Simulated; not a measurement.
# Cd2Ge2Li4S8, r2SCAN: a self-consistent calculation at fixed positions

Program: an electronic-structure code (development build), plane waves with its own PAW datasets. The cell is a slab in vacuum. It was generated, and needn't be a real material.

## Input

Lengths are in Å, energies in eV and positions fractional. Keys for the starting density, mixing and convergence are left out.

```yaml
crystal:
  lattice:
    - [7.041058, 0.0, 0.0]
    - [0.018915, -7.983882, 0.0]
    - [0.0, 0.0, 22.90386031]
  atoms:
    - { symbol: Cd, position: [0.854549, 0.003382, 0.51431722] }
    - { symbol: Cd, position: [0.143833, 0.495411, 0.37111648] }
    - { symbol: Ge, position: [0.824901, 0.491289, 0.51519977] }
    - { symbol: Ge, position: [0.176721, 0.000323, 0.37166675] }
    - { symbol: Li, position: [0.668026, 0.76362, 0.37168961] }
    - { symbol: Li, position: [0.329872, 0.74595, 0.51532632] }
    - { symbol: Li, position: [0.670845, 0.247573, 0.37409888] }
    - { symbol: Li, position: [0.327774, 0.250427, 0.51382246] }
    - { symbol: S, position: [0.863239, 8.8e-05, 0.62888352] }
    - { symbol: S, position: [0.135146, 0.504938, 0.48779896] }
    - { symbol: S, position: [0.664096, 0.733498, 0.48203337] }
    - { symbol: S, position: [0.33559, 0.76665, 0.62274483] }
    - { symbol: S, position: [0.669425, 0.267254, 0.48181947] }
    - { symbol: S, position: [0.332103, 0.228265, 0.624821] }
    - { symbol: S, position: [0.810018, 0.497544, 0.61685352] }
    - { symbol: S, position: [0.19172, 0.00287, 0.47114228] }
kpoints:
  mp_grid: { grid: [3, 3, 1], shift: [0.0, 0.0, 0.0] }
magnetization:
  spin_polarized: false
scf:
  occupations: { method: fermi_dirac }
  lower_state_search: "off"
hamiltonian:
  pseudopotentials: { kind: paw }
  xc: r2scan
efield:
  axis: 3
  dipole_correction: true
basis:
  ecutwfc: 500
```

## Result

- Free energy: -33206.2571 eV per cell, -2075.3911 eV per atom (its zero depends on the PAW datasets)
- Energy extrapolated to zero smearing: -33206.0062 eV per cell
- Valence electrons: 128
- k-points at the start of the run: 5
- Spin: not polarised

Electrons near each atom are the smooth valence density's integral over a sphere (radii in Å: Cd 1.40, Ge 1.40, Li 1.40, S 1.32). The spheres may overlap, only waves up to 11 Å⁻¹ are summed, and the values aren't ionic charges.

| Atom | Electrons |
|---|---|
| Cd 1 | 18.64 |
| Cd 2 | 18.57 |
| Ge 3 | 13.06 |
| Ge 4 | 12.56 |
| Li 5 | 2.27 |
| Li 6 | 2.77 |
| Li 7 | 2.29 |
| Li 8 | 2.72 |
| S 9 | 4.81 |
| S 10 | 5.34 |
| S 11 | 5.30 |
| S 12 | 4.78 |
| S 13 | 5.38 |
| S 14 | 4.76 |
| S 15 | 4.96 |
| S 16 | 5.33 |

Long-wave Fourier components of the smooth valence density, as the integral over the cell of the density times exp(-iG·r), in electrons:

| h k l | d, Å | Re | Im |
|---|---|---|---|
| 0 0 1 | 22.904 | -107 | -11.0 |
| 0 0 2 | 11.452 | 58.6 | 14.0 |
| 0 1 0 | 7.984 | 0.39 | -1.66 |
| 0 0 3 | 7.635 | -13.3 | -6.42 |
| 0 1 1 | 7.539 | -1.57 | 6.48 |
| 0 1 -1 | 7.539 | -1.08 | -3.66 |
| 1 0 0 | 7.041 | 29.5 | -0.55 |
| 1 0 1 | 6.730 | -42.1 | -15.7 |
| 1 0 -1 | 6.730 | -6.93 | 2.98 |
| 0 1 2 | 6.549 | 3.97 | -7.31 |
| 0 1 -2 | 6.549 | 3.23 | 5.58 |
| 1 0 2 | 5.998 | 38.0 | 33.9 |
| 1 0 -2 | 5.998 | -11.9 | 10.4 |
| 0 0 4 | 5.726 | -3.96 | -7.20 |

This state isn't known to be the ground state.
